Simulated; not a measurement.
# Cu2F2, r2SCAN: a self-consistent calculation at fixed positions

Program: an electronic-structure code (development build), plane waves with its own PAW datasets. The cell is a known structure type with other elements put in, at an estimated volume. It was generated, and needn't be a real material.

## Input

Lengths are in Å, energies in eV and positions fractional. Keys for the starting density, mixing and convergence are left out.

```yaml
crystal:
  lattice:
    - [0.0, 2.28344174, 2.28344174]
    - [2.28344174, 0.0, 2.28344174]
    - [4.56688348, 4.56688348, 0.0]
  atoms:
    - { symbol: Cu, position: [0.25, 0.25, 0.125], spin: 1.0 }
    - { symbol: Cu, position: [0.25, 0.25, 0.625], spin: 1.0 }
    - { symbol: F, position: [0.0, 0.0, 0.0], spin: 0.0 }
    - { symbol: F, position: [0.0, 0.0, 0.5], spin: 0.0 }
kpoints:
  mp_grid: { grid: [7, 7, 4], shift: [0.0, 0.0, 0.0] }
magnetization:
  spin_polarized: true
scf:
  occupations: { method: tetrahedron }
hamiltonian:
  pseudopotentials: { kind: paw }
  xc: r2scan
basis:
  ecutwfc: 500
```

## Result

- Free energy: -14879.6409 eV per cell, -3719.9102 eV per atom (its zero depends on the PAW datasets)
- Valence electrons: 52
- k-points at the start of the run: 60
- Spin: collinear, with every site's spin moment under 0.01 μB

Electrons near each atom are the smooth valence density's integral over a sphere (radii in Å: Cu 1.40, F 0.96). The spheres may overlap, only waves up to 11 Å⁻¹ are summed, and the values aren't ionic charges.

| Atom | Electrons |
|---|---|
| Cu 1 | 18.82 |
| Cu 2 | 18.82 |
| F 3 | 6.80 |
| F 4 | 6.80 |

Long-wave Fourier components of the smooth valence density, as its integral over the cell times exp(-iG·r), in electrons:

| h k l | d, Å | Re | Im |
|---|---|---|---|
| 0 0 2 | 2.637 | 10.1 | -27.5 |
| 0 1 0 | 2.637 | 10.1 | -27.5 |
| 1 0 0 | 2.637 | 10.1 | -27.5 |
| 1 1 2 | 2.637 | 10.1 | 27.5 |
| 0 1 2 | 2.283 | -16.3 | 0.00 |
| 1 0 2 | 2.283 | -16.3 | 0.00 |
| 1 1 0 | 2.283 | -16.3 | 0.00 |
| 0 1 -2 | 1.615 | 25.0 | 0.00 |
| 1 0 -2 | 1.615 | 25.0 | 0.00 |
| 1 1 4 | 1.615 | 25.1 | 0.00 |
| 1 2 2 | 1.615 | 25.1 | 0.00 |
| 1 -1 0 | 1.615 | 25.0 | 0.00 |
| 2 1 2 | 1.615 | 25.1 | 0.00 |
| 0 1 4 | 1.377 | 4.55 | 15.7 |

This state isn't known to be the ground state.
